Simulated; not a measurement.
# Ge4N4O2, LDA: a self-consistent calculation at fixed positions

Program: an electronic-structure code (development build), plane waves with its own PAW datasets. The cell matches entry 1001316 of the Crystallography Open Database, at 0.975 times its volume per atom.

## Input

Lengths are in Å, energies in eV and positions fractional. Keys for the starting density, mixing and convergence are left out.

```yaml
crystal:
  lattice:
    - [4.58520661, 2.82094089, 0.0]
    - [4.58520661, -2.82094089, 0.0]
    - [0.0, 0.0, -5.02999199]
  atoms:
    - { symbol: Ge, position: [0.31, 0.02, 0.595] }
    - { symbol: Ge, position: [0.69, 0.98, 0.095] }
    - { symbol: Ge, position: [0.98, 0.69, 0.595] }
    - { symbol: Ge, position: [0.02, 0.31, 0.095] }
    - { symbol: "N", position: [0.334, 0.052, 0.256] }
    - { symbol: "N", position: [0.666, 0.948, 0.756] }
    - { symbol: "N", position: [0.948, 0.666, 0.256] }
    - { symbol: "N", position: [0.052, 0.334, 0.756] }
    - { symbol: O, position: [0.286, 0.714, 0.77] }
    - { symbol: O, position: [0.714, 0.286, 0.27] }
kpoints:
  mp_grid: { grid: [4, 4, 4], shift: [0.0, 0.0, 0.5] }
magnetization:
  spin_polarized: false
scf:
  occupations: { method: fermi_dirac }
  lower_state_search: "off"
hamiltonian:
  pseudopotentials: { kind: paw }
  xc: lda
basis:
  ecutwfc: 420
```

## Result

- Free energy: -19467.7091 eV per cell, -1946.7709 eV per atom (its zero depends on the PAW datasets)
- Energy extrapolated to zero smearing: -19467.7091 eV per cell
- Valence electrons: 88
- k-points at the start of the run: 14
- Spin: not polarised

Electrons near each atom are the smooth valence density's integral over a sphere (radii in Å: Ge 1.40, N 1.02, O 0.95). The spheres may overlap, only waves up to 11 Å⁻¹ are summed, and the values aren't ionic charges.

| Atom | Electrons |
|---|---|
| Ge 1 | 14.27 |
| Ge 2 | 14.27 |
| Ge 3 | 14.27 |
| Ge 4 | 14.27 |
| N 5 | 5.15 |
| N 6 | 5.15 |
| N 7 | 5.15 |
| N 8 | 5.15 |
| O 9 | 5.57 |
| O 10 | 5.57 |

Long-wave Fourier components of the smooth valence density, as its integral over the cell times exp(-iG·r), in electrons:

| h k l | d, Å | Re | Im |
|---|---|---|---|
| 0 1 0 | 4.805 | 15.8 | 0.00 |
| 1 0 0 | 4.805 | 15.8 | 0.00 |
| 1 1 0 | 4.585 | -24.2 | 0.00 |
| 0 1 1 | 3.475 | -14.3 | -12.5 |
| 0 1 -1 | 3.475 | 14.3 | -12.5 |
| 1 0 1 | 3.475 | 14.3 | 12.5 |
| 1 0 -1 | 3.475 | -14.3 | 12.5 |
| 1 -1 0 | 2.821 | -19.5 | 0.00 |
| 1 2 0 | 2.688 | -30.9 | 0.00 |
| 2 1 0 | 2.688 | -30.9 | 0.00 |
| 0 0 2 | 2.515 | -6.86 | -29.3 |
| 1 -1 1 | 2.460 | 4.00 | 28.1 |
| 1 -1 -1 | 2.460 | -4.00 | 28.1 |
| 0 2 0 | 2.403 | -1.15 | 0.00 |

This state isn't known to be the ground state.
